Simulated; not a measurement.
# Sr6S2O8F2, a composed functional: a self-consistent calculation at fixed positions

Program: an electronic-structure code (development build), plane waves with its own PAW datasets. The cell is a slab in vacuum. It was generated, and needn't be a real material.

## Input

Lengths are in Å, energies in eV and positions fractional. Keys for the starting density, mixing and convergence are left out.

```yaml
crystal:
  lattice:
    - [5.155615, 0.0, 0.0]
    - [-0.076929, -5.189772, 0.0]
    - [0.0, 0.0, 23.393628]
  atoms:
    - { symbol: Sr, position: [0.495025, 0.498759, 0.03639] }
    - { symbol: Sr, position: [0.47939, 0.466224, 0.25985] }
    - { symbol: Sr, position: [0.487049, 0.975286, 0.148905] }
    - { symbol: Sr, position: [0.475244, 0.956018, 0.369152] }
    - { symbol: Sr, position: [0.973214, 0.486301, 0.149148] }
    - { symbol: Sr, position: [0.957686, 0.45203, 0.372215] }
    - { symbol: S, position: [0.487279, 0.475974, 0.148049] }
    - { symbol: S, position: [0.451103, 0.46383, 0.372113] }
    - { symbol: O, position: [0.313606, 0.305948, 0.108081] }
    - { symbol: O, position: [0.287064, 0.278316, 0.330247] }
    - { symbol: O, position: [0.672491, 0.665716, 0.109887] }
    - { symbol: O, position: [0.646448, 0.632682, 0.330931] }
    - { symbol: O, position: [0.662247, 0.306387, 0.188826] }
    - { symbol: O, position: [0.632892, 0.276724, 0.40658] }
    - { symbol: O, position: [0.309789, 0.649977, 0.189487] }
    - { symbol: O, position: [0.288457, 0.618524, 0.410389] }
    - { symbol: F, position: [0.005149, 0.002105, 0.037769] }
    - { symbol: F, position: [0.978673, 0.956396, 0.258429] }
kpoints:
  mp_grid: { grid: [4, 4, 1], shift: [0.5, 0.5, 0.0] }
magnetization:
  spin_polarized: false
scf:
  occupations: { method: fermi_dirac }
  lower_state_search: "off"
hamiltonian:
  pseudopotentials: { kind: paw }
  xc: { exchange: r2scan, correlation: pbe }
basis:
  ecutwfc: 500
```

## Result

- Free energy: -29288.7361 eV per cell, -1627.1520 eV per atom (its zero depends on the PAW datasets)
- Energy extrapolated to zero smearing: -29288.5745 eV per cell
- Valence electrons: 134
- k-points at the start of the run: 8
- Spin: not polarised

Electrons near each atom are the smooth valence density's integral over a sphere (radii in Å: Sr 1.40, S 1.32, O 0.95, F 0.96). The spheres may overlap, only waves up to 11 Å⁻¹ are summed, and the values aren't ionic charges.

| Atom | Electrons |
|---|---|
| Sr 1 | 8.29 |
| Sr 2 | 8.84 |
| Sr 3 | 8.74 |
| Sr 4 | 8.77 |
| Sr 5 | 8.84 |
| Sr 6 | 8.82 |
| S 7 | 8.83 |
| S 8 | 9.07 |
| O 9 | 6.04 |
| O 10 | 6.01 |
| O 11 | 6.06 |
| O 12 | 6.04 |
| O 13 | 6.08 |
| O 14 | 6.01 |
| O 15 | 6.03 |
| O 16 | 6.07 |
| F 17 | 6.64 |
| F 18 | 6.65 |

Long-wave Fourier components of the smooth valence density, as its integral over the cell times exp(-iG·r), in electrons:

| h k l | d, Å | Re | Im |
|---|---|---|---|
| 0 0 1 | 23.394 | 10.8 | -95.3 |
| 0 0 2 | 11.697 | -17.6 | -3.39 |
| 0 0 3 | 7.798 | 7.72 | -33.0 |
| 0 0 4 | 5.848 | -36.2 | -0.71 |
| 0 1 0 | 5.190 | -28.9 | -5.20 |
| 1 0 0 | 5.155 | -28.6 | -3.51 |
| 0 1 1 | 5.067 | -2.67 | 23.2 |
| 0 1 -1 | 5.067 | 4.55 | -19.5 |
| 1 0 1 | 5.034 | -1.38 | 22.6 |
| 1 0 -1 | 5.034 | 3.02 | -20.0 |
| 0 1 2 | 4.744 | 7.19 | -0.15 |
| 0 1 -2 | 4.744 | 2.00 | 0.28 |
| 1 0 2 | 4.717 | 6.78 | -0.69 |
| 1 0 -2 | 4.717 | 2.88 | 0.09 |

This state isn't known to be the ground state.
